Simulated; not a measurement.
# Sr4Cd4, PBE0: a self-consistent calculation at fixed positions

Program: an electronic-structure code (development build), plane waves with its own PAW datasets. The cell is strained, with displaced atoms. It was generated, and needn't be a real material.

## Input

Lengths are in Å, energies in eV and positions fractional. Keys for the starting density, mixing and convergence are left out.

```yaml
crystal:
  lattice:
    - [8.145031, 4.091341, -0.065228]
    - [0.197084, 7.788515, -0.205413]
    - [0.018739, -0.102707, 4.061863]
  atoms:
    - { symbol: Sr, position: [0.267279, 0.12413, 0.563301] }
    - { symbol: Sr, position: [0.281867, 0.64538, 0.511877] }
    - { symbol: Sr, position: [0.727568, 0.38489, 0.447591] }
    - { symbol: Sr, position: [0.763484, 0.846993, 0.541708] }
    - { symbol: Cd, position: [0.995854, 0.997093, 0.029429] }
    - { symbol: Cd, position: [0.996507, 0.499872, 0.997381] }
    - { symbol: Cd, position: [0.484446, 0.267162, 0.013157] }
    - { symbol: Cd, position: [0.45528, 0.763697, 0.058909] }
kpoints:
  mp_grid: { grid: [1, 2, 3], shift: [0, 0, 0] }
magnetization:
  spin_polarized: false
scf:
  occupations: { method: fermi_dirac, width: 0.0555 }
hamiltonian:
  pseudopotentials: { kind: paw }
  xc: pbe0
basis:
  ecutwfc: 420
```

## Result

The hybrid ran on the mesh above. Its free energy and density were then corrected to a 3×3×5 mesh, by adding the change that a PBE run showed between the two meshes.

- Free energy: -47217.3223 eV per cell, -5902.1653 eV per atom (its zero depends on the PAW datasets)
- Valence electrons: 120
- k-points at the start of the run: 4
- Spin: not polarised

Electrons near each atom are the smooth valence density's integral over a sphere (radii in Å: Sr 1.40, Cd 1.40). The spheres may overlap, only waves up to 11 Å⁻¹ are summed, and the values aren't ionic charges.

| Atom | Electrons |
|---|---|
| Sr 1 | 8.04 |
| Sr 2 | 8.10 |
| Sr 3 | 8.02 |
| Sr 4 | 8.01 |
| Cd 5 | 18.70 |
| Cd 6 | 18.71 |
| Cd 7 | 18.74 |
| Cd 8 | 18.83 |

Long-wave Fourier components of the smooth valence density, as its integral over the cell times exp(-iG·r), in electrons:

| h k l | d, Å | Re | Im |
|---|---|---|---|
| 1 0 0 | 8.039 | -2.40 | -6.08 |
| 1 1 0 | 7.140 | 4.73 | -0.94 |
| 0 1 0 | 6.865 | -1.05 | 2.42 |
| 2 1 0 | 4.519 | -9.24 | -1.31 |
| 1 -1 0 | 4.312 | -0.70 | -3.24 |
| 0 0 1 | 4.058 | 38.6 | -7.29 |
| 2 0 0 | 4.019 | 37.1 | 16.1 |
| 1 2 0 | 3.887 | 39.3 | 2.75 |
| 1 0 1 | 3.639 | 4.76 | -0.64 |
| 1 0 -1 | 3.606 | 2.11 | -8.65 |
| 1 1 -1 | 3.594 | 6.59 | 10.2 |
| 0 1 -1 | 3.573 | -3.11 | -2.41 |
| 2 2 0 | 3.570 | 7.30 | -4.47 |
| 1 1 1 | 3.465 | -3.04 | -5.33 |

This state isn't known to be the ground state.
